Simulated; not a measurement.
# GaMn3N, a composed functional: a self-consistent calculation at fixed positions

Program: an electronic-structure code (development build), plane waves with its own PAW datasets. The cell is strained, with displaced atoms. It was generated, and needn't be a real material.

## Input

Lengths are in Å, energies in eV and positions fractional. Keys for the starting density, mixing and convergence are left out.

```yaml
crystal:
  lattice:
    - [3.940965, -0.019026, 0.031886]
    - [-0.019026, 3.983906, 0.080091]
    - [0.031886, 0.080091, 4.098428]
  atoms:
    - { symbol: Ga, position: [0.98809, 0.042569, 0.968809], spin: 0.0 }
    - { symbol: Mn, position: [0.962525, 0.47525, 0.5546], spin: 4.5 }
    - { symbol: Mn, position: [0.509784, 0.982464, 0.511488], spin: -4.5 }
    - { symbol: Mn, position: [0.514742, 0.549934, 0.065449], spin: 4.5 }
    - { symbol: "N", position: [0.485014, 0.488967, 0.473076], spin: 0.0 }
kpoints:
  mp_grid: { grid: [5, 5, 5], shift: [0, 0, 0] }
magnetization:
  spin_polarized: true
scf:
  occupations: { method: fermi_dirac }
hamiltonian:
  pseudopotentials: { kind: paw }
  xc:
    exchange: hjs_pbesol
    correlation: pbesol
    exx: { coeff: 0.308, omega: 0.297 }
basis:
  ecutwfc: 420
```

## Result

- Free energy: -15773.5516 eV per cell, -3154.7103 eV per atom (its zero depends on the PAW datasets)
- Energy extrapolated to zero smearing: -15773.5292 eV per cell
- Valence electrons: 63
- k-points at the start of the run: 63
- Spin: collinear
- Total spin moment of the cell: about 3.7 μB

Electrons near each atom are the smooth valence density's integral over a sphere (radii in Å: Ga 1.40, Mn 1.40, N 1.02). The spheres may overlap, only waves up to 11 Å⁻¹ are summed, and the values aren't ionic charges. The spin moments are the program's own, from other spheres that don't overlap.

| Atom | Electrons | Spin moment, μB |
|---|---|---|
| Ga 1 | 12.22 | -0.06 |
| Mn 2 | 14.73 | 3.43 |
| Mn 3 | 14.68 | -3.52 |
| Mn 4 | 15.05 | 3.04 |
| N 5 | 5.31 | -0.05 |

Long-wave Fourier components of the smooth valence density, as the integral over the cell of the density times exp(-iG·r), in electrons:

| h k l | d, Å | Re | Im |
|---|---|---|---|
| 0 0 1 | 4.096 | -6.00 | 1.45 |
| 0 1 0 | 3.981 | -5.17 | 0.12 |
| 1 0 0 | 3.940 | -5.77 | 5.04 |
| 0 1 1 | 2.913 | 4.44 | 4.64 |
| 1 0 1 | 2.863 | 2.88 | 7.90 |
| 1 0 -1 | 2.817 | 4.14 | -9.85 |
| 1 -1 0 | 2.815 | 1.50 | 6.14 |
| 0 1 -1 | 2.800 | 0.07 | -2.30 |
| 1 1 0 | 2.787 | 1.80 | -9.32 |
| 1 1 1 | 2.347 | 28.5 | -7.01 |
| 1 -1 -1 | 2.338 | 28.5 | 9.38 |
| 1 -1 1 | 2.302 | 28.9 | -2.52 |
| 1 1 -1 | 2.263 | 27.4 | 3.87 |
| 0 0 2 | 2.048 | 27.4 | -8.21 |

This state isn't known to be the ground state.
